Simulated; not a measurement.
# Sr2InTaP6, Hartree-Fock: a self-consistent calculation at fixed positions

Program: an electronic-structure code (development build), plane waves with its own PAW datasets. The cell is a known structure type with other elements put in, then strained and with its atoms displaced. It was generated, and needn't be a real material.

## Input

Lengths are in Å, energies in eV and positions fractional. Keys for the starting density, mixing and convergence are left out.

```yaml
crystal:
  lattice:
    - [-0.145173, 6.676825, -0.149491]
    - [6.232188, -0.145173, -0.001407]
    - [3.044505, 3.371806, -4.68512]
  atoms:
    - { symbol: Sr, position: [0.756941, 0.25482, 0.492852] }
    - { symbol: Sr, position: [0.254884, 0.765206, 0.483716] }
    - { symbol: In, position: [0.999226, 0.995882, 0.99599] }
    - { symbol: Ta, position: [0.49583, 0.495709, 0.998745] }
    - { symbol: P, position: [0.268236, 0.267202, 0.476996] }
    - { symbol: P, position: [0.735389, 0.734037, 0.535813] }
    - { symbol: P, position: [0.274889, 0.216317, 0.010132] }
    - { symbol: P, position: [0.214106, 0.723184, 0.001898] }
    - { symbol: P, position: [0.7273, 0.775522, 0.998857] }
    - { symbol: P, position: [0.774695, 0.280251, 0.000239] }
kpoints:
  mp_grid: { grid: [2, 2, 3], shift: [0, 0, 0] }
magnetization:
  spin_polarized: false
scf:
  occupations: { method: fermi_dirac, width: 0.0141 }
hamiltonian:
  pseudopotentials: { kind: paw }
  xc: hf
basis:
  ecutwfc: 420
```

## Result

The hybrid ran on the mesh above. Its free energy and density were then corrected to a 4×4×4 mesh, by adding the change that a PBE run showed between the two meshes.

- Free energy: -26793.5588 eV per cell, -2679.3559 eV per atom (its zero depends on the PAW datasets)
- Valence electrons: 76
- k-points at the start of the run: 8
- Spin: not polarised

Electrons near each atom are the smooth valence density's integral over a sphere (radii in Å: Sr 1.40, In 1.40, Ta 1.40, P 1.39). The spheres may overlap, only waves up to 11 Å⁻¹ are summed, and the values aren't ionic charges.

| Atom | Electrons |
|---|---|
| Sr 1 | 8.02 |
| Sr 2 | 8.02 |
| In 3 | 12.25 |
| Ta 4 | 12.16 |
| P 5 | 4.86 |
| P 6 | 4.95 |
| P 7 | 4.94 |
| P 8 | 4.81 |
| P 9 | 4.87 |
| P 10 | 4.76 |

Long-wave Fourier components of the smooth valence density, as its integral over the cell times exp(-iG·r), in electrons:

| h k l | d, Å | Re | Im |
|---|---|---|---|
| 1 0 1 | 5.521 | -0.76 | 0.05 |
| 1 0 0 | 5.288 | 0.06 | -0.23 |
| 0 1 1 | 5.164 | -0.41 | 0.18 |
| 0 1 0 | 5.155 | 0.18 | 0.08 |
| 1 -1 0 | 4.657 | 12.0 | -1.13 |
| 0 0 1 | 4.606 | 12.6 | -0.63 |
| 1 1 1 | 4.452 | 12.0 | 1.31 |
| 2 0 1 | 3.333 | 22.1 | 0.33 |
| 1 -1 1 | 3.325 | 21.1 | 0.95 |
| 1 1 2 | 3.253 | 20.7 | 2.26 |
| 1 -1 -1 | 3.226 | 20.6 | -1.34 |
| 1 1 0 | 3.152 | 20.0 | -0.29 |
| 0 2 1 | 3.114 | 20.3 | 0.40 |
| 2 -1 1 | 2.883 | -0.82 | 0.08 |

This state isn't known to be the ground state.
